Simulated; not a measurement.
# Ti8Cl4Y4, LDA +U: a self-consistent calculation at fixed positions

Program: an electronic-structure code (development build), plane waves with its own PAW datasets. The cell is a known structure type with other elements put in, at an estimated volume. It was generated, and needn't be a real material.

## Input

Lengths are in Å, energies in eV and positions fractional. Keys for the starting density, mixing and convergence are left out.

```yaml
crystal:
  lattice:
    - [3.6652981, 6.34847971, 0.0]
    - [-1.83264905, 3.17423986, 0.0]
    - [0.0, 0.0, 12.78857968]
  symmetry: { detect: false, time_reversal: true }
  atoms:
    - { symbol: Ti, position: [0.166665, 0.33334, 0.099], spin: 1.0 }
    - { symbol: Ti, position: [0.666665, 0.33334, 0.099], spin: 1.0 }
    - { symbol: Ti, position: [0.33333, 0.66667, 0.599], spin: 1.0 }
    - { symbol: Ti, position: [0.83333, 0.66667, 0.599], spin: 1.0 }
    - { symbol: Ti, position: [0.166665, 0.33334, 0.401], spin: 1.0 }
    - { symbol: Ti, position: [0.666665, 0.33334, 0.401], spin: 1.0 }
    - { symbol: Ti, position: [0.333335, 0.66667, 0.901], spin: 1.0 }
    - { symbol: Ti, position: [0.833335, 0.66667, 0.901], spin: 1.0 }
    - { symbol: Cl, position: [0.0, 0.0, 0.0] }
    - { symbol: Cl, position: [0.5, 0.0, 0.0] }
    - { symbol: Cl, position: [0.0, 0.0, 0.5] }
    - { symbol: Cl, position: [0.5, 0.0, 0.5] }
    - { symbol: "Y", position: [0.333335, 0.66666, 0.25] }
    - { symbol: "Y", position: [0.833335, 0.66666, 0.25] }
    - { symbol: "Y", position: [0.16667, 0.33333, 0.75] }
    - { symbol: "Y", position: [0.66667, 0.33333, 0.75] }
kpoints:
  mp_grid: { grid: [3, 6, 2], shift: [0.0, 0.0, 0.0] }
magnetization:
  spin_polarized: true
scf:
  occupations: { method: cold, width: 0.0185 }
  lower_state_search: standard
hamiltonian:
  pseudopotentials: { kind: paw }
  xc: lda
  hubbard:
    projectors: all-electron-ortho-atomic
    sites: [{ species: Ti, l: d, u_eff: 6.15 }]
basis:
  ecutwfc: 420
```

## Result

- Free energy: -38720.1553 eV per cell, -2420.0097 eV per atom (its zero depends on the PAW datasets)
- Energy extrapolated to zero smearing: -38720.1555 eV per cell
- Valence electrons: 168
- k-points at the start of the run: 20
- Spin: collinear
- Total spin moment of the cell: about 0.0 μB

Electrons near each atom are the smooth valence density's integral over a sphere (radii in Å: Ti 1.40, Cl 1.28, Y 1.40). The spheres may overlap, only waves up to 11 Å⁻¹ are summed, and the values aren't ionic charges. The spin moments are the program's own, from other spheres that don't overlap.

| Atom | Electrons | Spin moment, μB |
|---|---|---|
| Ti 1 | 11.10 | 1.80 |
| Ti 2 | 11.10 | 1.80 |
| Ti 3 | 11.10 | 1.80 |
| Ti 4 | 11.10 | 1.80 |
| Ti 5 | 11.10 | -1.80 |
| Ti 6 | 11.10 | -1.80 |
| Ti 7 | 11.10 | -1.80 |
| Ti 8 | 11.10 | -1.80 |
| Cl 9 | 6.54 | 0.00 |
| Cl 10 | 6.54 | 0.00 |
| Cl 11 | 6.54 | 0.00 |
| Cl 12 | 6.54 | 0.00 |
| Y 13 | 9.20 | 0.00 |
| Y 14 | 9.20 | 0.00 |
| Y 15 | 9.20 | 0.00 |
| Y 16 | 9.20 | 0.00 |

Long-wave Fourier components of the smooth valence density, as its integral over the cell times exp(-iG·r), in electrons:

| h k l | d, Å | Re | Im |
|---|---|---|---|
| 0 0 2 | 6.394 | 14.3 | 0.00 |
| 0 0 4 | 3.197 | -11.4 | 0.00 |
| 0 1 0 | 3.174 | -26.9 | 0.00 |
| 2 0 0 | 3.174 | -26.9 | 0.00 |
| 2 1 0 | 3.174 | -26.9 | 0.00 |
| 0 1 1 | 3.081 | -11.8 | 0.00 |
| 0 1 -1 | 3.081 | 11.8 | 0.00 |
| 2 0 1 | 3.081 | -11.8 | 0.00 |
| 2 0 -1 | 3.081 | 11.8 | 0.00 |
| 2 1 1 | 3.081 | 11.8 | 0.00 |
| 2 1 -1 | 3.081 | -11.8 | 0.00 |
| 0 1 2 | 2.843 | 13.6 | 0.00 |
| 0 1 -2 | 2.843 | 13.6 | 0.00 |
| 2 0 2 | 2.843 | 13.6 | 0.00 |

This state isn't known to be the ground state.
